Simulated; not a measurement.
# CoN2C2S2, r2SCAN: a self-consistent calculation at fixed positions

Program: an electronic-structure code (development build), plane waves with its own PAW datasets. The cell is strained, with displaced atoms. It was generated, and needn't be a real material.

## Input

Lengths are in Å, energies in eV and positions fractional. Keys for the starting density, mixing and convergence are left out.

```yaml
crystal:
  lattice:
    - [0.07128, 3.589941, 0.016595]
    - [5.199806, -1.692992, 0.090333]
    - [1.605148, 0.007048, -5.623723]
  atoms:
    - { symbol: Co, position: [0.01044, 0.989374, 0.005966] }
    - { symbol: "N", position: [0.854018, 0.727681, 0.814669] }
    - { symbol: "N", position: [0.150805, 0.275381, 0.165734] }
    - { symbol: C, position: [0.75926, 0.518243, 0.758591] }
    - { symbol: C, position: [0.229981, 0.473736, 0.214438] }
    - { symbol: S, position: [0.61197, 0.228538, 0.728333] }
    - { symbol: S, position: [0.37699, 0.749826, 0.274316] }
kpoints:
  mp_grid: { grid: [5, 4, 3], shift: [0.0, 0.5, 0.5] }
magnetization:
  spin_polarized: true
scf:
  occupations: { method: fermi_dirac }
hamiltonian:
  pseudopotentials: { kind: paw }
  xc: r2scan
basis:
  ecutwfc: 500
```

## Result

- Free energy: -8214.6824 eV per cell, -1173.5261 eV per atom (its zero depends on the PAW datasets)
- Energy extrapolated to zero smearing: -8214.6801 eV per cell
- Valence electrons: 47
- k-points at the start of the run: 30
- Spin: collinear
- Total spin moment of the cell: about 3.0 μB

Electrons near each atom are the smooth valence density's integral over a sphere (radii in Å: Co 1.39, N 1.02, C 1.06, S 1.32). The spheres may overlap, only waves up to 11 Å⁻¹ are summed, and the values aren't ionic charges. The spin moments are the program's own, from other spheres that don't overlap.

| Atom | Electrons | Spin moment, μB |
|---|---|---|
| Co 1 | 16.53 | 2.37 |
| N 2 | 5.26 | 0.06 |
| N 3 | 5.45 | 0.04 |
| C 4 | 4.77 | -0.01 |
| C 5 | 5.05 | 0.00 |
| S 6 | 5.85 | 0.04 |
| S 7 | 5.86 | 0.04 |

Long-wave Fourier components of the smooth valence density, as its integral over the cell times exp(-iG·r), in electrons:

| h k l | d, Å | Re | Im |
|---|---|---|---|
| 0 0 1 | 5.653 | 18.9 | -0.22 |
| 0 1 0 | 5.058 | 7.87 | 0.89 |
| 0 1 1 | 4.367 | 12.7 | 0.30 |
| 1 0 0 | 3.425 | 13.5 | -1.11 |
| 0 1 -1 | 3.365 | 12.9 | 0.47 |
| 1 -1 0 | 3.339 | 14.0 | -1.59 |
| 1 0 1 | 3.038 | 2.08 | -2.04 |
| 1 -1 -1 | 2.999 | 2.93 | -0.62 |
| 1 0 -1 | 2.832 | 26.1 | -0.88 |
| 0 0 2 | 2.826 | 0.00 | -2.00 |
| 0 1 2 | 2.791 | 9.72 | 0.01 |
| 1 -1 1 | 2.766 | 25.2 | -1.47 |
| 0 2 1 | 2.567 | 13.0 | 1.41 |
| 0 2 0 | 2.529 | 5.28 | 1.30 |

This state isn't known to be the ground state.
